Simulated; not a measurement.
# Mo2As2Se2, a composed functional: a self-consistent calculation at fixed positions

Program: an electronic-structure code (development build), plane waves with its own PAW datasets. The cell is a known structure type with other elements put in, at an estimated volume. It was generated, and needn't be a real material.

## Input

Lengths are in Å, energies in eV and positions fractional. Keys for the starting density, mixing and convergence are left out.

```yaml
crystal:
  lattice:
    - [3.8073, 0.0, 0.0]
    - [0.0, 3.8073, 0.0]
    - [0.0, 0.0, 8.01703]
  atoms:
    - { symbol: Mo, position: [0.25, 0.25, 0.215], spin: 2.0 }
    - { symbol: Mo, position: [0.75, 0.75, 0.785], spin: 2.0 }
    - { symbol: As, position: [0.25, 0.75, 0.5] }
    - { symbol: As, position: [0.75, 0.25, 0.5] }
    - { symbol: Se, position: [0.75, 0.75, 0.1336] }
    - { symbol: Se, position: [0.25, 0.25, 0.8664] }
kpoints:
  mp_grid: { grid: [5, 5, 3], shift: [0, 0, 0] }
magnetization:
  spin_polarized: true
scf:
  occupations: { method: methfessel_paxton, width: 0.0142 }
hamiltonian:
  pseudopotentials: { kind: paw }
  xc: { exchange: pbe, correlation: pbe, exx: { coeff: 0.171 } }
basis:
  ecutwfc: 420
```

## Result

- Free energy: -30566.7019 eV per cell, -5094.4503 eV per atom (its zero depends on the PAW datasets)
- Energy extrapolated to zero smearing: -30566.7019 eV per cell
- Valence electrons: 90
- k-points at the start of the run: 12
- Spin: collinear
- Total spin moment of the cell: about 5.3 μB

Electrons near each atom are the smooth valence density's integral over a sphere (radii in Å: Mo 1.40, As 1.40, Se 1.40). The spheres may overlap, only waves up to 11 Å⁻¹ are summed, and the values aren't ionic charges. The spin moments are the program's own, from other spheres that don't overlap.

| Atom | Electrons | Spin moment, μB |
|---|---|---|
| Mo 1 | 12.34 | 2.42 |
| Mo 2 | 12.34 | 2.42 |
| As 3 | 14.02 | -0.11 |
| As 4 | 14.02 | -0.11 |
| Se 5 | 15.06 | -0.14 |
| Se 6 | 15.06 | -0.14 |

Long-wave Fourier components of the smooth valence density, as its integral over the cell times exp(-iG·r), in electrons:

| h k l | d, Å | Re | Im |
|---|---|---|---|
| 0 0 1 | 8.017 | -2.42 | 0.00 |
| 0 0 2 | 4.008 | 3.04 | 0.00 |
| 0 1 1 | 3.439 | 0.51 | 0.00 |
| 0 1 -1 | 3.439 | -0.51 | 0.00 |
| 1 0 1 | 3.439 | 0.51 | 0.00 |
| 1 0 -1 | 3.439 | -0.51 | 0.00 |
| 0 1 2 | 2.761 | 14.5 | 0.00 |
| 0 1 -2 | 2.761 | -14.5 | 0.00 |
| 1 0 2 | 2.761 | 14.5 | 0.00 |
| 1 0 -2 | 2.761 | -14.5 | 0.00 |
| 1 1 0 | 2.692 | -15.2 | 0.00 |
| 1 -1 0 | 2.692 | 15.2 | 0.00 |
| 0 0 3 | 2.672 | -42.8 | 0.00 |
| 1 1 1 | 2.552 | -33.6 | 0.00 |

This state isn't known to be the ground state.
